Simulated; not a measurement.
# Cu2Ni2S4, PBE: a self-consistent calculation at fixed positions

Program: an electronic-structure code (development build), plane waves with its own PAW datasets. The cell is a known structure type with other elements put in, then strained and with its atoms displaced. It was generated, and needn't be a real material.

## Input

Lengths are in Å, energies in eV and positions fractional. Keys for the starting density, mixing and convergence are left out.

```yaml
crystal:
  lattice:
    - [0.005121, 5.093509, -0.10287]
    - [4.80657, 0.005121, 0.133147]
    - [2.274986, 2.650418, -5.218]
  atoms:
    - { symbol: Cu, position: [0.005682, 0.983056, 0.001824], spin: 1, spin_axis: [0.36231, 0.4221, -0.831] }
    - { symbol: Cu, position: [0.768134, 0.261215, 0.483869], spin: -1, spin_axis: [0.36231, 0.4221, -0.831] }
    - { symbol: Ni, position: [0.492193, 0.511895, 0.981781], spin: 2, spin_axis: [0.36231, 0.4221, -0.831] }
    - { symbol: Ni, position: [0.237517, 0.740282, 0.490787], spin: -2, spin_axis: [0.36231, 0.4221, -0.831] }
    - { symbol: S, position: [0.378093, 0.400658, 0.7447] }
    - { symbol: S, position: [0.594963, 0.129114, 0.239206] }
    - { symbol: S, position: [0.862252, 0.870819, 0.751532] }
    - { symbol: S, position: [0.143057, 0.618039, 0.252532] }
kpoints:
  mp_grid: { grid: [4, 4, 4], shift: [0.5, 0.5, 0.5] }
magnetization:
  noncollinear: true
  spin_orbit: false
scf:
  occupations: { method: fermi_dirac, width: 0.0245 }
hamiltonian:
  pseudopotentials: { kind: paw }
  xc: pbe
basis:
  ecutwfc: 420
```

## Result

- Free energy: -28539.6378 eV per cell, -3567.4547 eV per atom (its zero depends on the PAW datasets)
- Energy extrapolated to zero smearing: -28539.6270 eV per cell
- Valence electrons: 98
- k-points at the start of the run: 32
- Spin: spinor wavefunctions
- Total spin moment of the cell: about (0.0, 0.0, 0.1) μB

Electrons near each atom are the smooth valence density's integral over a sphere (radii in Å: Cu 1.40, Ni 1.38, S 1.32). The spheres may overlap, only waves up to 11 Å⁻¹ are summed, and the values aren't ionic charges. The spin moments are the program's own, under a smooth weight round each atom that overlaps its neighbours', so an atom can show some of a neighbour's spin and they needn't add up to the total.

| Atom | Electrons | Spin moment (x, y, z), μB |
|---|---|---|
| Cu 1 | 18.86 | 0.00, 0.00, 0.00 |
| Cu 2 | 18.94 | 0.00, 0.00, 0.00 |
| Ni 3 | 18.39 | 0.00, -0.01, 0.01 |
| Ni 4 | 18.26 | -0.01, -0.01, 0.01 |
| S 5 | 5.65 | 0.00, 0.00, 0.00 |
| S 6 | 5.48 | 0.00, 0.00, 0.00 |
| S 7 | 5.61 | 0.00, 0.00, 0.00 |
| S 8 | 5.88 | 0.00, 0.00, 0.00 |

Long-wave Fourier components of the smooth valence density, as its integral over the cell times exp(-iG·r), in electrons:

| h k l | d, Å | Re | Im |
|---|---|---|---|
| 0 0 1 | 5.224 | 0.14 | -1.01 |
| 1 0 1 | 4.649 | -2.56 | -3.58 |
| 1 0 0 | 4.507 | 2.95 | -1.07 |
| 0 1 0 | 4.453 | -1.89 | 2.33 |
| 0 1 1 | 4.278 | 1.86 | 1.59 |
| 1 1 1 | 3.499 | 0.20 | 1.28 |
| 1 -1 0 | 3.487 | -0.17 | 0.47 |
| 1 -1 1 | 2.992 | 54.6 | 13.0 |
| 1 0 2 | 2.929 | 3.58 | -2.49 |
| 1 1 0 | 2.923 | 55.0 | 9.70 |
| 0 1 -1 | 2.893 | 4.27 | 5.05 |
| 1 1 2 | 2.892 | 54.8 | -2.54 |
| 1 0 -1 | 2.823 | -1.69 | -0.24 |
| 1 -1 -1 | 2.816 | 54.6 | -13.4 |

This state isn't known to be the ground state.
